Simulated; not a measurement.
# Cu6P2Se8, PBE: a self-consistent calculation at fixed positions

Program: an electronic-structure code (development build), plane waves with its own PAW datasets. The cell is strained, with displaced atoms. It was generated, and needn't be a real material.

## Input

Lengths are in Å, energies in eV and positions fractional. Keys for the starting density, mixing and convergence are left out.

```yaml
crystal:
  lattice:
    - [7.648552, 0.002368, -0.006275]
    - [0.002049, 6.597536, 0.006845]
    - [-0.005202, 0.006557, 6.324458]
  atoms:
    - { symbol: Cu, position: [0.002572, 0.181506, 0.495057] }
    - { symbol: Cu, position: [0.500869, 0.843074, 0.003581] }
    - { symbol: Cu, position: [0.237459, 0.329309, 0.992902] }
    - { symbol: Cu, position: [0.247137, 0.674103, 0.498764] }
    - { symbol: Cu, position: [0.74758, 0.326481, 0.991091] }
    - { symbol: Cu, position: [0.760775, 0.664665, 0.501701] }
    - { symbol: P, position: [0.000634, 0.822062, 0.997655] }
    - { symbol: P, position: [0.493372, 0.172751, 0.50446] }
    - { symbol: Se, position: [0.998415, 0.828207, 0.377568] }
    - { symbol: Se, position: [0.496736, 0.182364, 0.861529] }
    - { symbol: Se, position: [0.003797, 0.171972, 0.870245] }
    - { symbol: Se, position: [0.496965, 0.838, 0.373507] }
    - { symbol: Se, position: [0.249454, 0.350191, 0.369304] }
    - { symbol: Se, position: [0.251136, 0.672535, 0.875672] }
    - { symbol: Se, position: [0.753102, 0.331635, 0.38274] }
    - { symbol: Se, position: [0.74781, 0.659426, 0.871748] }
kpoints:
  mp_grid: { grid: [3, 3, 3], shift: [0.5, 0.5, 0.0] }
magnetization:
  spin_polarized: false
scf:
  occupations: { method: fermi_dirac }
  lower_state_search: "off"
hamiltonian:
  pseudopotentials: { kind: paw }
  xc: pbe
basis:
  ecutwfc: 420
```

## Result

- Free energy: -85016.6459 eV per cell, -5313.5404 eV per atom (its zero depends on the PAW datasets)
- Energy extrapolated to zero smearing: -85016.6028 eV per cell
- Valence electrons: 252
- k-points at the start of the run: 14
- Spin: not polarised

Electrons near each atom are the smooth valence density's integral over a sphere (radii in Å: Cu 1.40, P 1.39, Se 1.40). The spheres may overlap, only waves up to 11 Å⁻¹ are summed, and the values aren't ionic charges.

| Atom | Electrons |
|---|---|
| Cu 1 | 18.81 |
| Cu 2 | 18.71 |
| Cu 3 | 18.89 |
| Cu 4 | 18.90 |
| Cu 5 | 18.82 |
| Cu 6 | 18.84 |
| P 7 | 4.54 |
| P 8 | 4.62 |
| Se 9 | 15.22 |
| Se 10 | 15.27 |
| Se 11 | 15.24 |
| Se 12 | 15.16 |
| Se 13 | 15.20 |
| Se 14 | 15.21 |
| Se 15 | 15.21 |
| Se 16 | 15.18 |

Long-wave Fourier components of the smooth valence density, as the integral over the cell of the density times exp(-iG·r), in electrons:

| h k l | d, Å | Re | Im |
|---|---|---|---|
| 1 0 0 | 7.649 | 2.75 | -1.16 |
| 0 1 0 | 6.598 | -16.2 | -1.79 |
| 0 0 1 | 6.324 | -1.61 | 2.55 |
| 1 1 0 | 4.997 | -2.32 | -24.0 |
| 1 -1 0 | 4.994 | -4.86 | 22.5 |
| 1 0 -1 | 4.878 | -26.7 | -0.02 |
| 1 0 1 | 4.870 | -29.1 | -1.57 |
| 0 1 1 | 4.570 | 5.32 | -25.6 |
| 0 1 -1 | 4.561 | -1.50 | -23.2 |
| 1 -1 -1 | 3.925 | -14.5 | 0.38 |
| 1 1 1 | 3.922 | -11.9 | -0.63 |
| 1 1 -1 | 3.920 | -13.8 | -2.14 |
| 1 -1 1 | 3.914 | -6.88 | 2.94 |
| 2 0 0 | 3.824 | -26.8 | -1.04 |

This state isn't known to be the ground state.
